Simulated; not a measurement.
# Sc2, PBE: a self-consistent calculation at fixed positions

Program: an electronic-structure code (development build), plane waves with its own PAW datasets. The cell is a known structure type with other elements put in, then strained and with its atoms displaced. It was generated, and needn't be a real material.

## Input

Lengths are in Å, energies in eV and positions fractional. Keys for the starting density, mixing and convergence are left out.

```yaml
crystal:
  lattice:
    - [1.634138, 2.854402, -0.017167]
    - [-1.663009, 2.871071, -0.008233]
    - [-0.014157, -0.023237, 5.206585]
  atoms:
    - { symbol: Sc, position: [0.310341, 0.339234, 0.230097] }
    - { symbol: Sc, position: [0.689024, 0.689333, 0.757491] }
kpoints:
  mp_grid: { grid: [6, 6, 4], shift: [0.0, 0.5, 0.0] }
magnetization:
  spin_polarized: false
scf:
  occupations: { method: fermi_dirac }
  lower_state_search: "off"
hamiltonian:
  pseudopotentials: { kind: paw }
  xc: pbe
basis:
  ecutwfc: 420
```

## Result

- Free energy: -4271.6163 eV per cell, -2135.8082 eV per atom (its zero depends on the PAW datasets)
- Energy extrapolated to zero smearing: -4271.5530 eV per cell
- Valence electrons: 22
- k-points at the start of the run: 72
- Spin: not polarised

Electrons near each atom are the smooth valence density's integral over a sphere (radii in Å: Sc 1.40). The spheres may overlap, only waves up to 11 Å⁻¹ are summed, and the values aren't ionic charges.

| Atom | Electrons |
|---|---|
| Sc 1 | 9.50 |
| Sc 2 | 9.50 |

Long-wave Fourier components of the smooth valence density, as its integral over the cell times exp(-iG·r), in electrons:

| h k l | d, Å | Re | Im |
|---|---|---|---|
| 0 0 1 | 5.206 | 1.55 | 0.06 |
| 0 1 0 | 2.870 | -5.45 | 0.49 |
| 1 1 0 | 2.862 | -7.88 | 0.69 |
| 1 0 0 | 2.845 | -4.46 | -0.01 |
| 0 0 2 | 2.603 | -10.8 | -0.84 |
| 1 1 -1 | 2.518 | -8.53 | 1.09 |
| 0 1 1 | 2.514 | -9.85 | 0.50 |
| 0 1 -1 | 2.513 | 8.95 | -1.16 |
| 1 0 -1 | 2.506 | 9.46 | -0.35 |
| 1 1 1 | 2.499 | 7.33 | -0.36 |
| 1 0 1 | 2.487 | -10.1 | -0.41 |
| 1 1 -2 | 1.935 | 4.14 | -0.69 |
| 1 0 -2 | 1.929 | 4.12 | -0.31 |
| 0 1 2 | 1.928 | 2.39 | -0.03 |

This state isn't known to be the ground state.
